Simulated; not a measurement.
# GaV4Se8, r2SCAN: a self-consistent calculation at fixed positions

Program: an electronic-structure code (development build), plane waves with its own PAW datasets. The cell is a crystal's, with a point defect. It was generated, and needn't be a real material.

## Input

Lengths are in Å, energies in eV and positions fractional. Keys for the starting density, mixing and convergence are left out.

```yaml
crystal:
  lattice:
    - [0.001885, 5.104514, 5.134689]
    - [5.062447, 0.02885, 5.107724]
    - [5.057756, 5.072858, 0.033541]
  atoms:
    - { symbol: Ga, position: [0.997919, 0.993961, 0.0101] }
    - { symbol: V, position: [0.603793, 0.576928, 0.603687] }
    - { symbol: V, position: [0.166092, 0.639762, 0.582828] }
    - { symbol: Se, position: [0.613185, 0.59753, 0.195209] }
    - { symbol: V, position: [0.591852, 0.191317, 0.617242] }
    - { symbol: Se, position: [0.396663, 0.34908, 0.372257] }
    - { symbol: Se, position: [0.909586, 0.357217, 0.36778] }
    - { symbol: Se, position: [0.369262, 0.35356, 0.925515] }
    - { symbol: Se, position: [0.340933, 0.899526, 0.387712] }
    - { symbol: V, position: [0.845805, 0.866412, 0.873683] }
    - { symbol: Se, position: [0.439607, 0.849227, 0.882299] }
    - { symbol: Se, position: [0.846869, 0.886539, 0.423685] }
    - { symbol: Se, position: [0.883121, 0.395161, 0.859366] }
kpoints:
  mp_grid: { grid: [3, 3, 3], shift: [0.5, 0.0, 0.0] }
magnetization:
  spin_polarized: false
scf:
  occupations: { method: fermi_dirac }
  lower_state_search: "off"
hamiltonian:
  pseudopotentials: { kind: paw }
  xc: r2scan
basis:
  ecutwfc: 500
```

## Result

- Free energy: -59284.3136 eV per cell, -4560.3318 eV per atom (its zero depends on the PAW datasets)
- Energy extrapolated to zero smearing: -59284.1331 eV per cell
- Valence electrons: 193
- k-points at the start of the run: 14
- Spin: not polarised

Electrons near each atom are the smooth valence density's integral over a sphere (radii in Å: Ga 1.40, V 1.40, Se 1.40). The spheres may overlap, only waves up to 11 Å⁻¹ are summed, and the values aren't ionic charges.

| Atom | Electrons |
|---|---|
| Ga 1 | 12.22 |
| V 2 | 12.18 |
| V 3 | 12.29 |
| Se 4 | 15.32 |
| V 5 | 12.50 |
| Se 6 | 15.22 |
| Se 7 | 15.17 |
| Se 8 | 15.09 |
| Se 9 | 15.21 |
| V 10 | 11.95 |
| Se 11 | 15.13 |
| Se 12 | 15.17 |
| Se 13 | 15.11 |

Long-wave Fourier components of the smooth valence density, as the integral over the cell of the density times exp(-iG·r), in electrons:

| h k l | d, Å | Re | Im |
|---|---|---|---|
| 1 1 1 | 5.889 | -18.8 | -17.6 |
| 1 0 0 | 5.887 | -16.8 | 14.5 |
| 0 1 0 | 5.845 | -12.1 | 6.84 |
| 0 0 1 | 5.838 | -13.7 | 4.66 |
| 1 1 0 | 5.104 | 12.0 | -4.32 |
| 1 0 1 | 5.074 | 4.73 | 0.82 |
| 0 1 1 | 5.059 | 7.05 | 0.57 |
| 2 1 1 | 3.620 | 21.8 | 3.57 |
| 1 2 1 | 3.595 | 20.4 | -8.79 |
| 1 0 -1 | 3.591 | 9.53 | 0.06 |
| 1 -1 0 | 3.584 | 13.7 | -2.44 |
| 1 1 2 | 3.582 | 16.7 | 3.92 |
| 0 1 -1 | 3.577 | 8.25 | -2.41 |
| 2 2 1 | 3.085 | 17.4 | -0.55 |

This state isn't known to be the ground state.
